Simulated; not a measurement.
# Zn16S15P, r2SCAN: a self-consistent calculation at fixed positions

Program: an electronic-structure code (development build), plane waves with its own PAW datasets. The cell is a crystal's, with a point defect. It was generated, and needn't be a real material.

## Input

Lengths are in Å, energies in eV and positions fractional. Keys for the starting density, mixing and convergence are left out.

```yaml
crystal:
  lattice:
    - [-5.48039379, 5.48039379, 5.48039379]
    - [5.48039379, -5.48039379, 5.48039379]
    - [5.48039379, 5.48039379, -5.48039379]
  atoms:
    - { symbol: Zn, position: [0.0, 0.0, 5.3057e-05] }
    - { symbol: Zn, position: [0.0, 0.250053057, 0.75] }
    - { symbol: Zn, position: [0.0, 0.5, 0.5] }
    - { symbol: Zn, position: [0.0, 0.75, 0.25] }
    - { symbol: Zn, position: [0.250053057, 0.0, 0.75] }
    - { symbol: Zn, position: [0.25, 0.25, 0.5] }
    - { symbol: Zn, position: [0.25, 0.5, 0.25] }
    - { symbol: Zn, position: [0.25, 0.75, 0.0] }
    - { symbol: Zn, position: [0.5, 0.0, 0.5] }
    - { symbol: Zn, position: [0.5, 0.25, 0.25] }
    - { symbol: Zn, position: [0.5, 0.5, 0.0] }
    - { symbol: Zn, position: [0.5, 0.75, 0.75] }
    - { symbol: Zn, position: [0.75, 0.0, 0.25] }
    - { symbol: Zn, position: [0.75, 0.25, 0.0] }
    - { symbol: Zn, position: [0.75, 0.5, 0.75] }
    - { symbol: Zn, position: [0.749946943, 0.749946943, 0.499946943] }
    - { symbol: S, position: [0.25, 0.25, 0.25] }
    - { symbol: S, position: [0.25, 0.5, 0.0] }
    - { symbol: S, position: [0.25, 0.75, 0.75] }
    - { symbol: S, position: [0.25, 0.0, 0.5] }
    - { symbol: S, position: [0.5, 0.25, 0.0] }
    - { symbol: S, position: [0.5, 0.5, 0.75] }
    - { symbol: S, position: [0.5, 0.75, 0.5] }
    - { symbol: S, position: [0.5, 0.0, 0.25] }
    - { symbol: S, position: [0.75, 0.25, 0.75] }
    - { symbol: S, position: [0.75, 0.5, 0.5] }
    - { symbol: S, position: [0.75, 0.75, 0.25] }
    - { symbol: S, position: [0.75, 0.0, 0.0] }
    - { symbol: S, position: [0.0, 0.25, 0.5] }
    - { symbol: S, position: [0.0, 0.5, 0.25] }
    - { symbol: S, position: [0.0, 0.75, 0.0] }
    - { symbol: P, position: [0.0, 0.0, 0.75], spin: 1.0 }
kpoints:
  mp_grid: { grid: [3, 3, 3], shift: [0.0, 0.0, 0.0] }
magnetization:
  spin_polarized: true
scf:
  occupations: { method: fermi_dirac }
hamiltonian:
  pseudopotentials: { kind: paw }
  xc: r2scan
basis:
  ecutwfc: 500
```

## Result

- Free energy: -67585.5962 eV per cell, -2112.0499 eV per atom (its zero depends on the PAW datasets)
- Energy extrapolated to zero smearing: -67585.5010 eV per cell
- Valence electrons: 287
- k-points at the start of the run: 4
- Spin: collinear, with every site's spin moment under 0.01 μB

Electrons near each atom are the smooth valence density's integral over a sphere (radii in Å: Zn 1.40, S 1.32, P 1.39). The spheres may overlap, only waves up to 11 Å⁻¹ are summed, and the values aren't ionic charges.

| Atom | Electrons |
|---|---|
| Zn 1 | 11.40 |
| Zn 2 | 11.40 |
| Zn 3 | 11.36 |
| Zn 4 | 11.36 |
| Zn 5 | 11.40 |
| Zn 6 | 11.36 |
| Zn 7 | 11.36 |
| Zn 8 | 11.36 |
| Zn 9 | 11.36 |
| Zn 10 | 11.36 |
| Zn 11 | 11.36 |
| Zn 12 | 11.36 |
| Zn 13 | 11.36 |
| Zn 14 | 11.36 |
| Zn 15 | 11.36 |
| Zn 16 | 11.40 |
| S 17 | 5.42 |
| S 18 | 5.42 |
| S 19 | 5.42 |
| S 20 | 5.42 |
| S 21 | 5.42 |
| S 22 | 5.43 |
| S 23 | 5.42 |
| S 24 | 5.43 |
| S 25 | 5.42 |
| S 26 | 5.42 |
| S 27 | 5.42 |
| S 28 | 5.42 |
| S 29 | 5.42 |
| S 30 | 5.43 |
| S 31 | 5.42 |
| P 32 | 4.54 |

Long-wave Fourier components of the smooth valence density, as its integral over the cell times exp(-iG·r), in electrons:

| h k l | d, Å | Re | Im |
|---|---|---|---|
| 0 0 1 | 7.750 | 0.00 | -0.94 |
| 0 1 0 | 7.750 | -0.94 | 0.00 |
| 0 1 -1 | 7.750 | 0.00 | 0.94 |
| 1 0 0 | 7.750 | -0.94 | 0.00 |
| 1 0 -1 | 7.750 | 0.00 | 0.94 |
| 1 -1 0 | 7.750 | -0.94 | 0.00 |
| 1 1 -1 | 5.480 | 0.00 | 0.92 |
| 1 -1 1 | 5.480 | 0.00 | -0.92 |
| 1 -1 -1 | 5.480 | 0.00 | 0.92 |
| 0 1 1 | 4.475 | 0.02 | -0.92 |
| 0 1 -2 | 4.475 | 0.92 | 0.02 |
| 0 2 -1 | 4.475 | 0.02 | 0.92 |
| 1 0 1 | 4.475 | 0.02 | -0.92 |
| 1 0 -2 | 4.475 | 0.92 | 0.02 |

This state isn't known to be the ground state.
